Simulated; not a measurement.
# AgSb2P12, a composed functional: a self-consistent calculation at fixed positions

Program: an electronic-structure code (development build), plane waves with its own PAW datasets. The cell is a known structure type with other elements put in, at an estimated volume, with no exact symmetry. It was generated, and needn't be a real material.

## Input

Lengths are in Å, energies in eV and positions fractional. Keys for the starting density, mixing and convergence are left out.

```yaml
crystal:
  lattice:
    - [5.84519482, 0.0459575, -0.0134402]
    - [2.60079632, 5.56374617, -0.02602121]
    - [0.16649017, 2.53964741, 9.50358718]
  atoms:
    - { symbol: Ag, position: [0.493845, 0.503193, 0.512262] }
    - { symbol: Sb, position: [0.728301, 0.012387, 0.238372] }
    - { symbol: Sb, position: [0.274064, 0.966323, 0.769447] }
    - { symbol: P, position: [0.353504, 0.234526, 0.228344] }
    - { symbol: P, position: [0.647476, 0.777463, 0.773232] }
    - { symbol: P, position: [0.762522, 0.254165, 0.371742] }
    - { symbol: P, position: [0.230688, 0.76647, 0.626163] }
    - { symbol: P, position: [0.704225, 0.789336, 0.120892] }
    - { symbol: P, position: [0.308396, 0.222713, 0.856001] }
    - { symbol: P, position: [0.788065, 0.234731, 0.063578] }
    - { symbol: P, position: [0.200458, 0.774237, 0.931368] }
    - { symbol: P, position: [0.684849, 0.765515, 0.420664] }
    - { symbol: P, position: [0.296954, 0.232869, 0.574505] }
    - { symbol: P, position: [0.113961, 0.783613, 0.295933] }
    - { symbol: P, position: [0.879934, 0.193151, 0.710838] }
kpoints:
  mp_grid: { grid: [4, 4, 2], shift: [0.0, 0.5, 0.5] }
magnetization:
  spin_polarized: false
scf:
  occupations: { method: fermi_dirac, width: 0.011 }
  lower_state_search: "off"
hamiltonian:
  pseudopotentials: { kind: paw }
  xc: { exchange: { rpbe: 0.89, slater: 0.11 }, correlation: pbe }
basis:
  ecutwfc: 420
```

## Result

- Free energy: -29514.8081 eV per cell, -1967.6539 eV per atom (its zero depends on the PAW datasets)
- Energy extrapolated to zero smearing: -29514.8051 eV per cell
- Valence electrons: 109
- k-points at the start of the run: 16
- Spin: not polarised

Electrons near each atom are the smooth valence density's integral over a sphere (radii in Å: Ag 1.40, Sb 1.40, P 1.39). The spheres may overlap, only waves up to 11 Å⁻¹ are summed, and the values aren't ionic charges.

| Atom | Electrons |
|---|---|
| Ag 1 | 18.59 |
| Sb 2 | 15.27 |
| Sb 3 | 15.48 |
| P 4 | 4.68 |
| P 5 | 4.77 |
| P 6 | 4.47 |
| P 7 | 4.79 |
| P 8 | 4.61 |
| P 9 | 4.63 |
| P 10 | 4.56 |
| P 11 | 4.98 |
| P 12 | 4.66 |
| P 13 | 4.51 |
| P 14 | 4.61 |
| P 15 | 4.56 |

Long-wave Fourier components of the smooth valence density, as its integral over the cell times exp(-iG·r), in electrons:

| h k l | d, Å | Re | Im |
|---|---|---|---|
| 0 0 1 | 9.513 | -16.3 | 1.79 |
| 0 1 0 | 5.361 | 14.4 | 2.03 |
| 0 1 1 | 5.280 | 15.7 | -0.40 |
| 1 0 0 | 5.251 | -20.9 | -0.46 |
| 1 1 0 | 5.008 | 16.2 | 0.98 |
| 1 0 -1 | 4.799 | -13.1 | 2.08 |
| 0 0 2 | 4.756 | -12.0 | -0.84 |
| 1 1 1 | 4.723 | 12.3 | 2.49 |
| 1 0 1 | 4.419 | 42.2 | -0.53 |
| 0 1 -1 | 4.232 | 20.9 | 0.57 |
| 1 1 -1 | 4.188 | -40.5 | -2.74 |
| 0 1 2 | 4.116 | -40.0 | 2.33 |
| 1 1 2 | 3.730 | 19.2 | -2.46 |
| 1 0 -2 | 3.709 | -15.3 | -2.13 |

This state isn't known to be the ground state.
